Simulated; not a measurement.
# DyS, r2SCAN with spin-orbit coupling: a self-consistent calculation at fixed positions

Program: an electronic-structure code (development build), plane waves with its own PAW datasets. The cell is a known structure type with other elements put in, then strained and with its atoms displaced. It was generated, and needn't be a real material.

## Input

Lengths are in Å, energies in eV and positions fractional. Keys for the starting density, mixing and convergence are left out.

```yaml
crystal:
  lattice:
    - [0.009078, 2.689267, 2.649067]
    - [2.731698, -0.013394, 2.671538]
    - [2.721562, 2.701602, -0.003257]
  atoms:
    - { symbol: Dy, position: [0.022892, 0.012851, 0.964385], spin: 5, spin_axis: [-0.12204, -0.50664, -0.85348] }
    - { symbol: S, position: [0.504036, 0.482852, 0.517276] }
kpoints:
  mp_grid: { grid: [6, 6, 6], shift: [0.5, 0.5, 0.0] }
magnetization:
  noncollinear: true
  spin_orbit: true
scf:
  occupations: { method: fermi_dirac }
hamiltonian:
  pseudopotentials: { kind: paw_fr }
  xc: r2scan
basis:
  ecutwfc: 500
```

## Result

- Free energy: -11507.9076 eV per cell, -5753.9538 eV per atom (its zero depends on the PAW datasets)
- Energy extrapolated to zero smearing: -11507.8569 eV per cell
- Valence electrons: 26
- k-points at the start of the run: 216
- Spin: spinor wavefunctions
- Total spin moment of the cell: about (-0.5, -2.2, -3.8) μB

Electrons near each atom are the smooth valence density's integral over a sphere (radii in Å: Dy 1.40, S 1.32). The spheres may overlap, only waves up to 11 Å⁻¹ are summed, and the values aren't ionic charges. The spin moments are the program's own, under a smooth weight round each atom that overlaps its neighbours', so an atom can show some of a neighbour's spin and they needn't add up to the total.

| Atom | Electrons | Spin moment (x, y, z), μB |
|---|---|---|
| Dy 1 | 18.04 | -0.53, -2.19, -3.69 |
| S 2 | 5.66 | 0.00, 0.01, 0.01 |

Long-wave Fourier components of the smooth valence density, as the integral over the cell of the density times exp(-iG·r), in electrons:

| h k l | d, Å | Re | Im |
|---|---|---|---|
| 0 1 0 | 3.130 | 10.1 | -1.38 |
| 0 0 1 | 3.114 | 9.81 | 3.21 |
| 1 1 1 | 3.109 | 10.1 | 0.07 |
| 1 0 0 | 3.095 | 9.96 | -1.79 |
| 0 1 1 | 2.722 | 13.9 | 1.67 |
| 1 0 1 | 2.702 | 13.8 | 0.63 |
| 1 1 0 | 2.662 | 13.4 | -2.39 |
| 1 -1 0 | 1.918 | 8.80 | -0.60 |
| 1 1 2 | 1.917 | 8.61 | 1.71 |
| 1 2 1 | 1.910 | 8.72 | -0.60 |
| 0 1 -1 | 1.905 | 8.33 | -2.28 |
| 1 0 -1 | 1.896 | 8.11 | -2.83 |
| 2 1 1 | 1.887 | 8.48 | -1.18 |
| 0 2 1 | 1.642 | 6.36 | 0.38 |

This state isn't known to be the ground state. An open f shell has many self-consistent states, and a run often ends in a higher one.
